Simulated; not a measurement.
# GeSMnZn2, a composed functional: a self-consistent calculation at fixed positions

Program: an electronic-structure code (development build), plane waves with its own PAW datasets. The cell is a crystal's, with a point defect. It was generated, and needn't be a real material.

## Input

Lengths are in Å, energies in eV and positions fractional. Keys for the starting density, mixing and convergence are left out.

```yaml
crystal:
  lattice:
    - [-0.003884, 4.012755, -0.007654]
    - [4.016965, -0.003884, -0.006527]
    - [2.014951, 2.014298, -5.171633]
  atoms:
    - { symbol: Ge, position: [0.420965, 0.405073, 0.197195], spin: 0.0 }
    - { symbol: S, position: [0.604404, 0.61993, 0.77243], spin: 0.0 }
    - { symbol: Mn, position: [0.999771, 0.998199, 0.989297], spin: 4.5 }
    - { symbol: Zn, position: [0.766713, 0.263027, 0.468508], spin: 0.0 }
    - { symbol: Zn, position: [0.271174, 0.715629, 0.482049], spin: 0.0 }
kpoints:
  mp_grid: { grid: [3, 3, 2], shift: [0, 0, 0] }
magnetization:
  spin_polarized: true
scf:
  occupations: { method: fermi_dirac }
hamiltonian:
  pseudopotentials: { kind: paw }
  xc:
    exchange: pbe
    correlation: pbe
    exx: { coeff: 0.308, omega: 0.18 }
basis:
  ecutwfc: 420
```

## Result

The hybrid ran on the mesh above. Its free energy and density were then corrected to a 5×5×4 mesh, by adding the change that a PBE run showed between the two meshes.

- Free energy: -15733.2008 eV per cell, -3146.6402 eV per atom (its zero depends on the PAW datasets)
- Valence electrons: 59
- k-points at the start of the run: 10
- Spin: collinear
- Total spin moment of the cell: about 4.9 μB

Electrons near each atom are the smooth valence density's integral over a sphere (radii in Å: Ge 1.40, S 1.32, Mn 1.40, Zn 1.40). The spheres may overlap, only waves up to 11 Å⁻¹ are summed, and the values aren't ionic charges. The spin moments are the program's own, from other spheres that don't overlap.

| Atom | Electrons | Spin moment, μB |
|---|---|---|
| Ge 1 | 13.39 | -0.02 |
| S 2 | 5.51 | 0.00 |
| Mn 3 | 13.66 | 4.66 |
| Zn 4 | 11.39 | 0.00 |
| Zn 5 | 11.41 | 0.00 |

Long-wave Fourier components of the smooth valence density, as its integral over the cell times exp(-iG·r), in electrons:

| h k l | d, Å | Re | Im |
|---|---|---|---|
| 0 0 1 | 5.165 | -3.19 | -9.45 |
| 0 1 1 | 3.748 | 2.03 | 5.70 |
| 1 0 1 | 3.745 | 2.07 | 5.76 |
| 0 1 0 | 3.740 | -2.81 | -3.79 |
| 1 0 0 | 3.736 | -1.08 | -3.02 |
| 1 -1 0 | 2.842 | 5.74 | 2.21 |
| 1 1 1 | 2.836 | 5.29 | -2.20 |
| 0 1 2 | 2.618 | 12.2 | 7.72 |
| 1 0 2 | 2.618 | 12.6 | 7.51 |
| 0 1 -1 | 2.610 | 15.9 | -7.68 |
| 1 0 -1 | 2.608 | 11.4 | -7.48 |
| 0 0 2 | 2.582 | 14.9 | 1.08 |
| 1 1 2 | 2.491 | 25.3 | -1.40 |
| 1 -1 1 | 2.490 | 25.8 | -6.47 |

This state isn't known to be the ground state.
